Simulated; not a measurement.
# Ir2Ge2La, LDA: a self-consistent calculation at fixed positions

Program: an electronic-structure code (development build), plane waves with its own PAW datasets. The cell is a known structure type with other elements put in, then strained and with its atoms displaced. It was generated, and needn't be a real material.

## Input

Lengths are in Å, energies in eV and positions fractional. Keys for the starting density, mixing and convergence are left out.

```yaml
crystal:
  lattice:
    - [0.029729, 4.356679, 0.020384]
    - [4.265578, 0.029729, -0.012558]
    - [2.162697, 2.168787, -5.078276]
  atoms:
    - { symbol: Ir, position: [0.755311, 0.197004, 0.52797] }
    - { symbol: Ir, position: [0.227496, 0.777356, 0.516627] }
    - { symbol: Ge, position: [0.385436, 0.376036, 0.227143] }
    - { symbol: Ge, position: [0.65358, 0.634274, 0.741047] }
    - { symbol: La, position: [0.038512, 0.974764, 0.989661] }
kpoints:
  mp_grid: { grid: [5, 5, 4], shift: [0.0, 0.5, 0.5] }
magnetization:
  spin_polarized: false
scf:
  occupations: { method: fermi_dirac, width: 0.058 }
  lower_state_search: "off"
hamiltonian:
  pseudopotentials: { kind: paw }
  xc: lda
basis:
  ecutwfc: 420
```

## Result

- Free energy: -37837.0376 eV per cell, -7567.4075 eV per atom (its zero depends on the PAW datasets)
- Energy extrapolated to zero smearing: -37837.0250 eV per cell
- Valence electrons: 73
- k-points at the start of the run: 50
- Spin: not polarised

Electrons near each atom are the smooth valence density's integral over a sphere (radii in Å: Ir 1.40, Ge 1.40, La 1.40). The spheres may overlap, only waves up to 11 Å⁻¹ are summed, and the values aren't ionic charges.

| Atom | Electrons |
|---|---|
| Ir 1 | 16.17 |
| Ir 2 | 16.12 |
| Ge 3 | 13.27 |
| Ge 4 | 13.80 |
| La 5 | 8.25 |

Long-wave Fourier components of the smooth valence density, as its integral over the cell times exp(-iG·r), in electrons:

| h k l | d, Å | Re | Im |
|---|---|---|---|
| 0 0 1 | 5.082 | -19.2 | 4.52 |
| 1 0 0 | 4.018 | -6.69 | 0.47 |
| 1 0 1 | 3.990 | -14.4 | -0.40 |
| 0 1 1 | 3.941 | -16.2 | 0.53 |
| 0 1 0 | 3.925 | -3.21 | 1.93 |
| 1 1 1 | 3.069 | 3.31 | -1.06 |
| 1 -1 0 | 3.027 | 4.10 | -2.83 |
| 1 0 -1 | 2.687 | 14.8 | -4.03 |
| 1 0 2 | 2.662 | 16.6 | -0.15 |
| 0 1 2 | 2.661 | 17.1 | 2.14 |
| 0 1 -1 | 2.645 | 10.6 | -2.46 |
| 1 1 0 | 2.630 | 18.4 | 2.30 |
| 1 1 2 | 2.624 | 23.0 | -2.18 |
| 1 -1 -1 | 2.613 | 19.1 | 0.47 |

This state isn't known to be the ground state.
